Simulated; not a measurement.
# Br6Rb2U, r2SCAN: a self-consistent calculation at fixed positions

Program: an electronic-structure code (development build), plane waves with its own PAW datasets. The cell is a known structure type with other elements put in, at an estimated volume. It was generated, and needn't be a real material.

## Input

Lengths are in Å, energies in eV and positions fractional. Keys for the starting density, mixing and convergence are left out.

```yaml
crystal:
  lattice:
    - [0.0, 5.538211, 5.538211]
    - [5.538211, 0.0, 5.538211]
    - [5.538211, 5.538211, 0.0]
  atoms:
    - { symbol: Br, position: [0.75, 0.25, 0.25] }
    - { symbol: Br, position: [0.25, 0.75, 0.25] }
    - { symbol: Br, position: [0.25, 0.75, 0.75] }
    - { symbol: Br, position: [0.75, 0.25, 0.75] }
    - { symbol: Br, position: [0.25, 0.25, 0.75] }
    - { symbol: Br, position: [0.75, 0.75, 0.25] }
    - { symbol: Rb, position: [0.25, 0.25, 0.25] }
    - { symbol: Rb, position: [0.75, 0.75, 0.75] }
    - { symbol: U, position: [0.0, 0.0, 0.0] }
kpoints:
  mp_grid: { grid: [3, 3, 3], shift: [0.0, 0.0, 0.0] }
magnetization:
  spin_polarized: false
scf:
  occupations: { method: fermi_dirac }
  lower_state_search: standard
hamiltonian:
  pseudopotentials: { kind: paw }
  xc: r2scan
basis:
  ecutwfc: 500
```

## Result

- Free energy: -37428.0280 eV per cell, -4158.6698 eV per atom (its zero depends on the PAW datasets)
- Energy extrapolated to zero smearing: -37427.9459 eV per cell
- Valence electrons: 74
- k-points at the start of the run: 4
- Spin: not polarised

Electrons near each atom are the smooth valence density's integral over a sphere (radii in Å: Br 1.40, Rb 1.40, U 1.40). The spheres may overlap, only waves up to 11 Å⁻¹ are summed, and the values aren't ionic charges.

| Atom | Electrons |
|---|---|
| Br 1 | 6.12 |
| Br 2 | 6.12 |
| Br 3 | 6.12 |
| Br 4 | 6.12 |
| Br 5 | 6.12 |
| Br 6 | 6.12 |
| Rb 7 | 7.42 |
| Rb 8 | 7.42 |
| U 9 | 10.84 |

Long-wave Fourier components of the smooth valence density, as the integral over the cell of the density times exp(-iG·r), in electrons:

| h k l | d, Å | Re | Im |
|---|---|---|---|
| 0 0 1 | 6.395 | 10.9 | 0.00 |
| 0 1 0 | 6.395 | 10.9 | 0.00 |
| 1 0 0 | 6.395 | 10.9 | 0.00 |
| 1 1 1 | 6.395 | 10.9 | 0.00 |
| 0 1 1 | 5.538 | 7.58 | 0.00 |
| 1 0 1 | 5.538 | 7.58 | 0.00 |
| 1 1 0 | 5.538 | 7.58 | 0.00 |
| 0 1 -1 | 3.916 | 10.1 | 0.00 |
| 1 0 -1 | 3.916 | 10.1 | 0.00 |
| 1 1 2 | 3.916 | 10.1 | 0.00 |
| 1 2 1 | 3.916 | 10.1 | 0.00 |
| 1 -1 0 | 3.916 | 10.1 | 0.00 |
| 2 1 1 | 3.916 | 10.1 | 0.00 |
| 0 1 2 | 3.340 | 6.35 | 0.00 |

This state isn't known to be the ground state.
